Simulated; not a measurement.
# N2SiF6, PBE: a self-consistent calculation at fixed positions

Program: an electronic-structure code (development build), plane waves with its own PAW datasets. The cell is disordered. It was generated, and needn't be a real material.

## Input

Lengths are in Å, energies in eV and positions fractional. Keys for the starting density, mixing and convergence are left out.

```yaml
crystal:
  lattice:
    - [5.48145, 1.370694, 0.423018]
    - [-0.70689, 5.068275, 0.001073]
    - [0.250757, 0.511128, 5.562872]
  atoms:
    - { symbol: "N", position: [0.328393, 0.57115, 0.671634] }
    - { symbol: "N", position: [0.262247, 0.173384, 0.011722] }
    - { symbol: Si, position: [0.124863, 0.096594, 0.533724] }
    - { symbol: F, position: [0.759135, 0.40162, 0.30904] }
    - { symbol: F, position: [0.82897, 0.045456, 0.043927] }
    - { symbol: F, position: [0.734937, 0.756522, 0.562204] }
    - { symbol: F, position: [0.913895, 0.598347, 0.920851] }
    - { symbol: F, position: [0.453717, 0.585706, 0.083025] }
    - { symbol: F, position: [0.623582, 0.18422, 0.697631] }
kpoints:
  mp_grid: { grid: [3, 4, 3], shift: [0.0, 0.0, 0.5] }
magnetization:
  spin_polarized: false
scf:
  occupations: { method: fermi_dirac }
  lower_state_search: "off"
hamiltonian:
  pseudopotentials: { kind: paw }
  xc: pbe
basis:
  ecutwfc: 420
```

## Result

- Free energy: -6223.2448 eV per cell, -691.4716 eV per atom (its zero depends on the PAW datasets)
- Energy extrapolated to zero smearing: -6222.9807 eV per cell
- Valence electrons: 56
- k-points at the start of the run: 19
- Spin: not polarised

Electrons near each atom are the smooth valence density's integral over a sphere (radii in Å: N 1.02, Si 1.40, F 0.96). The spheres may overlap, only waves up to 11 Å⁻¹ are summed, and the values aren't ionic charges.

| Atom | Electrons |
|---|---|
| N 1 | 3.91 |
| N 2 | 3.91 |
| Si 3 | 2.09 |
| F 4 | 6.35 |
| F 5 | 6.36 |
| F 6 | 6.37 |
| F 7 | 6.34 |
| F 8 | 6.35 |
| F 9 | 6.38 |

Long-wave Fourier components of the smooth valence density, as its integral over the cell times exp(-iG·r), in electrons:

| h k l | d, Å | Re | Im |
|---|---|---|---|
| 1 0 0 | 5.585 | -3.23 | 15.3 |
| 0 0 1 | 5.523 | 7.27 | 4.56 |
| 0 1 0 | 5.076 | -7.12 | -0.99 |
| 1 0 1 | 4.215 | 4.99 | -5.36 |
| 1 1 0 | 3.948 | 3.18 | 2.81 |
| 0 1 1 | 3.877 | -2.68 | 1.17 |
| 1 0 -1 | 3.691 | 2.49 | -2.53 |
| 0 1 -1 | 3.612 | 2.00 | -4.31 |
| 1 -1 0 | 3.590 | 3.83 | 0.16 |
| 1 1 1 | 3.465 | -8.19 | -4.85 |
| 1 -1 1 | 3.059 | 2.74 | 0.14 |
| 1 1 -1 | 3.008 | 12.8 | 8.50 |
| 1 -1 -1 | 2.963 | 1.24 | 5.36 |
| 2 0 0 | 2.792 | -10.7 | 8.25 |

This state isn't known to be the ground state.
